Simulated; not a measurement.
# SiMg2, PBE0: a self-consistent calculation at fixed positions

Program: an electronic-structure code (development build), plane waves with its own PAW datasets. The cell matches entry 1010412 of the Crystallography Open Database, at 1.035 times its volume per atom.

## Input

Lengths are in Å, energies in eV and positions fractional. Keys for the starting density, mixing and convergence are left out.

```yaml
crystal:
  lattice:
    - [0.0, 3.23271, 3.23271]
    - [3.23271, 0.0, 3.23271]
    - [3.23271, 3.23271, 0.0]
  atoms:
    - { symbol: Si, position: [0.0, 0.0, 0.0] }
    - { symbol: Mg, position: [0.25, 0.25, 0.25] }
    - { symbol: Mg, position: [0.75, 0.75, 0.75] }
kpoints:
  mp_grid: { grid: [3, 3, 3], shift: [0, 0, 0] }
magnetization:
  spin_polarized: false
scf:
  occupations: { method: fermi_dirac }
hamiltonian:
  pseudopotentials: { kind: paw }
  xc: pbe0
basis:
  ecutwfc: 420
```

## Result

The hybrid ran on the mesh above. Its free energy and density were then corrected to a 5×5×5 mesh, by adding the change that a PBE run showed between the two meshes.

- Free energy: -4485.4295 eV per cell, -1495.1432 eV per atom (its zero depends on the PAW datasets)
- Valence electrons: 24
- k-points at the start of the run: 4
- Spin: not polarised

Electrons near each atom are the smooth valence density's integral over a sphere (radii in Å: Si 1.40, Mg 1.40). The spheres may overlap, only waves up to 11 Å⁻¹ are summed, and the values aren't ionic charges.

| Atom | Electrons |
|---|---|
| Si 1 | 3.31 |
| Mg 2 | 8.87 |
| Mg 3 | 8.87 |

Long-wave Fourier components of the smooth valence density, as its integral over the cell times exp(-iG·r), in electrons:

| h k l | d, Å | Re | Im |
|---|---|---|---|
| 0 0 1 | 3.733 | 1.88 | 0.00 |
| 0 1 0 | 3.733 | 1.88 | 0.00 |
| 1 0 0 | 3.733 | 1.88 | 0.00 |
| 1 1 1 | 3.733 | 1.88 | 0.00 |
| 0 1 1 | 3.233 | -13.2 | 0.00 |
| 1 0 1 | 3.233 | -13.2 | 0.00 |
| 1 1 0 | 3.233 | -13.2 | 0.00 |
| 0 1 -1 | 2.286 | 12.6 | 0.00 |
| 1 0 -1 | 2.286 | 12.6 | 0.00 |
| 1 1 2 | 2.286 | 12.6 | 0.00 |
| 1 2 1 | 2.286 | 12.6 | 0.00 |
| 1 -1 0 | 2.286 | 12.6 | 0.00 |
| 2 1 1 | 2.286 | 12.6 | 0.00 |
| 0 1 2 | 1.949 | -0.14 | 0.00 |

This state isn't known to be the ground state.
